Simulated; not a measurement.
# Co4Yb4Cu2, PBE: a self-consistent calculation at fixed positions

Program: an electronic-structure code (development build), plane waves with its own PAW datasets. The cell is a known structure type with other elements put in, at an estimated volume. It was generated, and needn't be a real material.

## Input

Lengths are in Å, energies in eV and positions fractional. Keys for the starting density, mixing and convergence are left out.

```yaml
crystal:
  lattice:
    - [4.56705075, 2.66978537, 0.0]
    - [4.56705075, -2.66978537, 0.0]
    - [1.77291016, 0.0, -7.16937966]
  atoms:
    - { symbol: Co, position: [0.28106, 0.99858, 0.99405] }
    - { symbol: Co, position: [0.00142, 0.71894, 0.50595] }
    - { symbol: Co, position: [0.71894, 0.00142, 0.00595] }
    - { symbol: Co, position: [0.99858, 0.28106, 0.49405] }
    - { symbol: Yb, position: [0.50019, 0.20831, 0.64571] }
    - { symbol: Yb, position: [0.79169, 0.49981, 0.85429] }
    - { symbol: Yb, position: [0.49981, 0.79169, 0.35429] }
    - { symbol: Yb, position: [0.20831, 0.50019, 0.14571] }
    - { symbol: Cu, position: [0.1252, 0.8748, 0.75] }
    - { symbol: Cu, position: [0.8748, 0.1252, 0.25] }
kpoints:
  mp_grid: { grid: [4, 4, 3], shift: [0.0, 0.0, 0.5] }
magnetization:
  spin_polarized: true
scf:
  occupations: { method: cold, width: 0.0112 }
hamiltonian:
  pseudopotentials: { kind: paw }
  xc: pbe
basis:
  ecutwfc: 420
```

## Result

- Free energy: -88935.0886 eV per cell, -8893.5089 eV per atom (its zero depends on the PAW datasets)
- Energy extrapolated to zero smearing: -88935.0885 eV per cell
- Valence electrons: 202
- k-points at the start of the run: 17
- Spin: collinear

Electrons near each atom are the smooth valence density's integral over a sphere (radii in Å: Co 1.39, Yb 1.40, Cu 1.40). The spheres may overlap, only waves up to 11 Å⁻¹ are summed, and the values aren't ionic charges. The spin moments are the program's own, from other spheres that don't overlap.

| Atom | Electrons | Spin moment, μB |
|---|---|---|
| Co 1 | 16.75 | 0.99 |
| Co 2 | 16.75 | 0.99 |
| Co 3 | 16.75 | 0.99 |
| Co 4 | 16.75 | 0.99 |
| Yb 5 | 22.15 | 0.20 |
| Yb 6 | 22.15 | 0.20 |
| Yb 7 | 22.15 | 0.20 |
| Yb 8 | 22.15 | 0.20 |
| Cu 9 | 18.72 | 0.05 |
| Cu 10 | 18.72 | 0.05 |

Long-wave Fourier components of the smooth valence density, as its integral over the cell times exp(-iG·r), in electrons:

| h k l | d, Å | Re | Im |
|---|---|---|---|
| 0 1 0 | 4.574 | 18.1 | 0.00 |
| 1 0 0 | 4.574 | 18.1 | 0.00 |
| 1 1 0 | 4.434 | 2.06 | 0.00 |
| 0 1 1 | 4.093 | 10.1 | 0.00 |
| 1 0 1 | 4.093 | -10.1 | 0.00 |
| 0 1 -1 | 3.656 | 0.42 | 0.00 |
| 1 0 -1 | 3.656 | -0.42 | 0.00 |
| 0 0 2 | 3.585 | 4.73 | 0.00 |
| 1 1 2 | 3.187 | 32.3 | 0.00 |
| 0 1 2 | 3.008 | -22.9 | 0.00 |
| 1 0 2 | 3.008 | -22.9 | 0.00 |
| 1 -1 0 | 2.670 | -25.6 | 0.00 |
| 0 1 -2 | 2.666 | 32.0 | 0.00 |
| 1 0 -2 | 2.666 | 32.0 | 0.00 |

This state isn't known to be the ground state.
